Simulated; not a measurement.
# Cu2Al2S4, r2SCAN +U: a self-consistent calculation at fixed positions

Program: an electronic-structure code (development build), plane waves with its own PAW datasets. The cell matches entry 9009930 of the Crystallography Open Database, at 0.968 times its volume per atom.

## Input

Lengths are in Å, energies in eV and positions fractional. Keys for the starting density, mixing and convergence are left out.

```yaml
crystal:
  lattice:
    - [-2.63843157, 2.63843157, 5.16645031]
    - [2.63843157, -2.63843157, 5.16645031]
    - [2.63843157, 2.63843157, -5.16645031]
  atoms:
    - { symbol: Cu, position: [0.0, 0.0, 0.0] }
    - { symbol: Cu, position: [0.75, 0.25, 0.5] }
    - { symbol: Al, position: [0.5, 0.5, 0.0] }
    - { symbol: Al, position: [0.25, 0.75, 0.5] }
    - { symbol: S, position: [0.375, 0.393, 0.518] }
    - { symbol: S, position: [0.607, 0.125, 0.982] }
    - { symbol: S, position: [0.875, 0.857, 0.482] }
    - { symbol: S, position: [0.143, 0.625, 0.018] }
kpoints:
  mp_grid: { grid: [4, 4, 5], shift: [0.0, 0.0, 0.5] }
magnetization:
  spin_polarized: true
scf:
  occupations: { method: gaussian, width: 0.2632 }
hamiltonian:
  pseudopotentials: { kind: paw }
  xc: r2scan
  hubbard:
    projectors: all-electron-ortho-atomic
    sites: [{ species: Cu, l: d, u_eff: 5.91 }]
basis:
  ecutwfc: 500
```

## Result

- Free energy: -17973.4572 eV per cell, -2246.6821 eV per atom (its zero depends on the PAW datasets)
- Energy extrapolated to zero smearing: -17973.4572 eV per cell
- Valence electrons: 68
- k-points at the start of the run: 27
- Spin: collinear, with every site's spin moment under 0.01 μB

Electrons near each atom are the smooth valence density's integral over a sphere (radii in Å: Cu 1.40, Al 1.40, S 1.32). The spheres may overlap, only waves up to 11 Å⁻¹ are summed, and the values aren't ionic charges.

| Atom | Electrons |
|---|---|
| Cu 1 | 18.77 |
| Cu 2 | 18.77 |
| Al 3 | 2.70 |
| Al 4 | 2.70 |
| S 5 | 5.62 |
| S 6 | 5.62 |
| S 7 | 5.62 |
| S 8 | 5.62 |

Long-wave Fourier components of the smooth valence density, as its integral over the cell times exp(-iG·r), in electrons:

| h k l | d, Å | Re | Im |
|---|---|---|---|
| 0 1 0 | 4.699 | 14.8 | -14.8 |
| 0 1 -1 | 4.699 | 14.8 | 14.8 |
| 1 0 0 | 4.699 | 14.8 | 14.8 |
| 1 0 -1 | 4.699 | 14.8 | -14.8 |
| 0 2 -1 | 3.025 | 30.3 | -10.8 |
| 1 1 0 | 3.025 | 30.3 | 10.8 |
| 1 1 -2 | 3.025 | 30.3 | 10.8 |
| 2 0 -1 | 3.025 | 30.3 | -10.8 |
| 1 2 -2 | 2.884 | 14.5 | -14.5 |
| 1 2 -1 | 2.884 | 14.5 | 14.5 |
| 2 1 -2 | 2.884 | 14.5 | 14.5 |
| 2 1 -1 | 2.884 | 14.5 | -14.5 |
| 1 -1 1 | 2.638 | 19.9 | 0.00 |
| 1 -1 -1 | 2.638 | 19.9 | 0.00 |

This state isn't known to be the ground state.
